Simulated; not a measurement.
# Se4CrNb2, r2SCAN: a self-consistent calculation at fixed positions

Program: an electronic-structure code (development build), plane waves with its own PAW datasets. The cell is a slab in vacuum. It was generated, and needn't be a real material.

## Input

Lengths are in Å, energies in eV and positions fractional. Keys for the starting density, mixing and convergence are left out.

```yaml
crystal:
  lattice:
    - [3.565415, 0.0, 0.0]
    - [0.169212, -6.389082, 0.0]
    - [0.0, 0.0, 22.11843445]
  atoms:
    - { symbol: Se, position: [0.470281, 0.804638, 0.46198928] }
    - { symbol: Se, position: [0.96904, 0.644006, 0.59526398] }
    - { symbol: Cr, position: [0.938893, 0.96169, 0.38429483] }
    - { symbol: Se, position: [0.46956, 0.124452, 0.61570517] }
    - { symbol: Se, position: [0.968941, 0.285625, 0.44114325] }
    - { symbol: Nb, position: [0.965025, 0.030919, 0.53330816] }
    - { symbol: Nb, position: [0.50716, 0.397305, 0.52311957] }
kpoints:
  mp_grid: { grid: [5, 3, 1], shift: [0.0, 0.5, 0.0] }
magnetization:
  spin_polarized: false
scf:
  occupations: { method: fermi_dirac, width: 0.0472 }
  lower_state_search: "off"
hamiltonian:
  pseudopotentials: { kind: paw }
  xc: r2scan
efield:
  axis: 3
  dipole_correction: true
  amplitude: 0.228
basis:
  ecutwfc: 500
```

## Result

- Free energy: -34423.0056 eV per cell, -4917.5722 eV per atom (its zero depends on the PAW datasets)
- Energy extrapolated to zero smearing: -34422.9829 eV per cell
- Valence electrons: 104
- k-points at the start of the run: 8
- Spin: not polarised

Electrons near each atom are the smooth valence density's integral over a sphere (radii in Å: Se 1.40, Cr 1.40, Nb 1.40). The spheres may overlap, only waves up to 11 Å⁻¹ are summed, and the values aren't ionic charges.

| Atom | Electrons |
|---|---|
| Se 1 | 15.08 |
| Se 2 | 14.90 |
| Cr 3 | 12.92 |
| Se 4 | 15.05 |
| Se 5 | 15.26 |
| Nb 6 | 11.26 |
| Nb 7 | 11.16 |

Long-wave Fourier components of the smooth valence density, as the integral over the cell of the density times exp(-iG·r), in electrons:

| h k l | d, Å | Re | Im |
|---|---|---|---|
| 0 0 1 | 22.118 | -90.8 | 5.32 |
| 0 0 2 | 11.059 | 57.2 | -7.33 |
| 0 0 3 | 7.373 | -18.3 | 4.48 |
| 0 1 0 | 6.389 | 17.1 | -5.05 |
| 0 1 1 | 6.138 | -11.0 | -0.82 |
| 0 1 -1 | 6.138 | -14.7 | 9.73 |
| 0 1 2 | 5.532 | 0.89 | 5.16 |
| 0 1 -2 | 5.532 | 4.61 | -11.2 |
| 0 0 4 | 5.530 | -10.8 | 2.19 |
| 0 1 3 | 4.828 | 7.05 | -5.93 |
| 0 1 -3 | 4.828 | 7.34 | 9.27 |
| 0 0 5 | 4.424 | 22.0 | -9.65 |
| 0 1 4 | 4.181 | -8.83 | 2.94 |
| 0 1 -4 | 4.181 | -13.8 | -5.00 |

This state isn't known to be the ground state. Spin polarisation was switched off, and a magnetic state may lie much lower.
